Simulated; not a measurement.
# CrO3Pb, PBE: a self-consistent calculation at fixed positions

Program: an electronic-structure code (development build), plane waves with its own PAW datasets. The cell is a known structure type with other elements put in, at an estimated volume. It was generated, and needn't be a real material.

## Input

Lengths are in Å, energies in eV and positions fractional. Keys for the starting density, mixing and convergence are left out.

```yaml
crystal:
  lattice:
    - [3.71530062, 0.0, 0.0]
    - [0.0, 3.71530062, 0.0]
    - [0.0, 0.0, 3.71530062]
  atoms:
    - { symbol: Cr, position: [0.0, 0.0, 0.0], spin: 3.0 }
    - { symbol: O, position: [0.5, 0.0, 0.0] }
    - { symbol: O, position: [0.0, 0.5, 0.0] }
    - { symbol: O, position: [0.0, 0.0, 0.5] }
    - { symbol: Pb, position: [0.5, 0.5, 0.5] }
kpoints:
  mp_grid: { grid: [5, 5, 5], shift: [0.5, 0.5, 0.5] }
magnetization:
  spin_polarized: true
scf:
  occupations: { method: fermi_dirac }
hamiltonian:
  pseudopotentials: { kind: paw }
  xc: pbe
basis:
  ecutwfc: 420
```

## Result

- Free energy: -16986.0203 eV per cell, -3397.2041 eV per atom (its zero depends on the PAW datasets)
- Energy extrapolated to zero smearing: -16985.9858 eV per cell
- Valence electrons: 46
- k-points at the start of the run: 10
- Spin: collinear
- Total spin moment of the cell: about 2.0 μB

Electrons near each atom are the smooth valence density's integral over a sphere (radii in Å: Cr 1.40, O 0.95, Pb 1.40). The spheres may overlap, only waves up to 11 Å⁻¹ are summed, and the values aren't ionic charges. The spin moments are the program's own, from other spheres that don't overlap.

| Atom | Electrons | Spin moment, μB |
|---|---|---|
| Cr 1 | 15.35 | 1.58 |
| O 2 | 5.78 | 0.01 |
| O 3 | 5.78 | 0.01 |
| O 4 | 5.78 | 0.01 |
| Pb 5 | 11.93 | -0.01 |

Long-wave Fourier components of the smooth valence density, as its integral over the cell times exp(-iG·r), in electrons:

| h k l | d, Å | Re | Im |
|---|---|---|---|
| 0 0 1 | 3.715 | 6.41 | 0.00 |
| 0 1 0 | 3.715 | 6.41 | 0.00 |
| 1 0 0 | 3.715 | 6.41 | 0.00 |
| 0 1 1 | 2.627 | 10.8 | 0.00 |
| 0 1 -1 | 2.627 | 10.8 | 0.00 |
| 1 0 1 | 2.627 | 10.8 | 0.00 |
| 1 0 -1 | 2.627 | 10.8 | 0.00 |
| 1 1 0 | 2.627 | 10.8 | 0.00 |
| 1 -1 0 | 2.627 | 10.8 | 0.00 |
| 1 1 1 | 2.145 | -7.76 | 0.00 |
| 1 1 -1 | 2.145 | -7.76 | 0.00 |
| 1 -1 1 | 2.145 | -7.76 | 0.00 |
| 1 -1 -1 | 2.145 | -7.76 | 0.00 |
| 0 0 2 | 1.858 | 17.9 | 0.00 |

This state isn't known to be the ground state.
